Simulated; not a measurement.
# YAs, a composed functional: a self-consistent calculation at fixed positions

Program: an electronic-structure code (development build), plane waves with its own PAW datasets. The cell is a known structure type with other elements put in, at an estimated volume. It was generated, and needn't be a real material.

## Input

Lengths are in Å, energies in eV and positions fractional. Keys for the starting density, mixing and convergence are left out.

```yaml
crystal:
  lattice:
    - [0.0, 2.91551, 2.91551]
    - [2.91551, 0.0, 2.91551]
    - [2.91551, 2.91551, 0.0]
  atoms:
    - { symbol: "Y", position: [0.0, 0.0, 0.0] }
    - { symbol: As, position: [0.5, 0.5, 0.5] }
kpoints:
  mp_grid: { grid: [5, 5, 5], shift: [0.0, 0.0, 0.0] }
magnetization:
  spin_polarized: false
scf:
  occupations: { method: cold, width: 0.1034 }
  lower_state_search: "off"
hamiltonian:
  pseudopotentials: { kind: paw }
  xc: { exchange: { b88: 0.89, rpbe: 0.11 }, correlation: pbe }
basis:
  ecutwfc: 420
```

## Result

- Free energy: -8731.0656 eV per cell, -4365.5328 eV per atom (its zero depends on the PAW datasets)
- Energy extrapolated to zero smearing: -8731.0658 eV per cell
- Valence electrons: 26
- k-points at the start of the run: 10
- Spin: not polarised

Electrons near each atom are the smooth valence density's integral over a sphere (radii in Å: Y 1.40, As 1.40). The spheres may overlap, only waves up to 11 Å⁻¹ are summed, and the values aren't ionic charges.

| Atom | Electrons |
|---|---|
| Y 1 | 8.85 |
| As 2 | 14.26 |

Long-wave Fourier components of the smooth valence density, as its integral over the cell times exp(-iG·r), in electrons:

| h k l | d, Å | Re | Im |
|---|---|---|---|
| 0 0 1 | 3.366 | -5.00 | 0.00 |
| 0 1 0 | 3.366 | -5.00 | 0.00 |
| 1 0 0 | 3.366 | -5.00 | 0.00 |
| 1 1 1 | 3.366 | -5.00 | 0.00 |
| 0 1 1 | 2.916 | 15.0 | 0.00 |
| 1 0 1 | 2.916 | 15.0 | 0.00 |
| 1 1 0 | 2.916 | 15.0 | 0.00 |
| 0 1 -1 | 2.062 | 10.3 | 0.00 |
| 1 0 -1 | 2.062 | 10.3 | 0.00 |
| 1 1 2 | 2.062 | 10.3 | 0.00 |
| 1 -1 0 | 2.062 | 10.3 | 0.00 |
| 1 2 1 | 2.062 | 10.3 | 0.00 |
| 2 1 1 | 2.062 | 10.3 | 0.00 |
| 0 1 2 | 1.758 | -4.00 | 0.00 |

This state isn't known to be the ground state.
